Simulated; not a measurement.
# Mg4F8, PBE: a self-consistent calculation at fixed positions

Program: an electronic-structure code (development build), plane waves with its own PAW datasets. The cell is strained, with displaced atoms. It was generated, and needn't be a real material.

## Input

Lengths are in Å, energies in eV and positions fractional. Keys for the starting density, mixing and convergence are left out.

```yaml
crystal:
  lattice:
    - [4.602435, 0.079766, -0.007845]
    - [0.079766, 4.746708, -0.005684]
    - [-0.007845, -0.005684, 4.665675]
  atoms:
    - { symbol: Mg, position: [0.005205, 0.000207, 0.016177] }
    - { symbol: Mg, position: [0.501645, 0.982497, 0.503802] }
    - { symbol: Mg, position: [0.498434, 0.508327, 0.013267] }
    - { symbol: Mg, position: [0.992433, 0.507445, 0.498962] }
    - { symbol: F, position: [0.348043, 0.345388, 0.335511] }
    - { symbol: F, position: [0.154762, 0.643738, 0.852887] }
    - { symbol: F, position: [0.843683, 0.165571, 0.638604] }
    - { symbol: F, position: [0.660236, 0.838873, 0.15108] }
    - { symbol: F, position: [0.672661, 0.661961, 0.644563] }
    - { symbol: F, position: [0.834062, 0.350152, 0.162233] }
    - { symbol: F, position: [0.160103, 0.835775, 0.338163] }
    - { symbol: F, position: [0.3537, 0.158406, 0.85158] }
kpoints:
  mp_grid: { grid: [4, 4, 4], shift: [0.0, 0.5, 0.0] }
magnetization:
  spin_polarized: false
scf:
  occupations: { method: fermi_dirac }
  lower_state_search: "off"
hamiltonian:
  pseudopotentials: { kind: paw }
  xc: pbe
basis:
  ecutwfc: 420
```

## Result

- Free energy: -14178.6712 eV per cell, -1181.5559 eV per atom (its zero depends on the PAW datasets)
- Energy extrapolated to zero smearing: -14178.6712 eV per cell
- Valence electrons: 96
- k-points at the start of the run: 32
- Spin: not polarised

Electrons near each atom are the smooth valence density's integral over a sphere (radii in Å: Mg 1.40, F 0.96). The spheres may overlap, only waves up to 11 Å⁻¹ are summed, and the values aren't ionic charges.

| Atom | Electrons |
|---|---|
| Mg 1 | 10.46 |
| Mg 2 | 10.66 |
| Mg 3 | 10.91 |
| Mg 4 | 10.97 |
| F 5 | 6.85 |
| F 6 | 6.85 |
| F 7 | 6.83 |
| F 8 | 6.86 |
| F 9 | 6.89 |
| F 10 | 6.87 |
| F 11 | 6.87 |
| F 12 | 6.83 |

Long-wave Fourier components of the smooth valence density, as its integral over the cell times exp(-iG·r), in electrons:

| h k l | d, Å | Re | Im |
|---|---|---|---|
| 0 1 0 | 4.745 | -1.37 | 1.72 |
| 0 0 1 | 4.666 | -0.03 | -2.79 |
| 1 0 0 | 4.600 | -0.20 | 1.05 |
| 1 1 0 | 3.361 | -0.88 | -0.42 |
| 0 1 -1 | 3.331 | -0.50 | -0.82 |
| 0 1 1 | 3.323 | 0.19 | -0.20 |
| 1 0 -1 | 3.281 | -0.53 | -2.20 |
| 1 0 1 | 3.270 | -0.95 | -2.14 |
| 1 -1 0 | 3.248 | -0.57 | -0.44 |
| 1 1 -1 | 2.732 | 19.8 | 4.13 |
| 1 1 1 | 2.722 | 19.2 | -1.57 |
| 1 -1 -1 | 2.667 | 20.6 | 1.12 |
| 1 -1 1 | 2.665 | 19.9 | -2.18 |
| 0 2 0 | 2.372 | 10.3 | 0.19 |

This state isn't known to be the ground state.
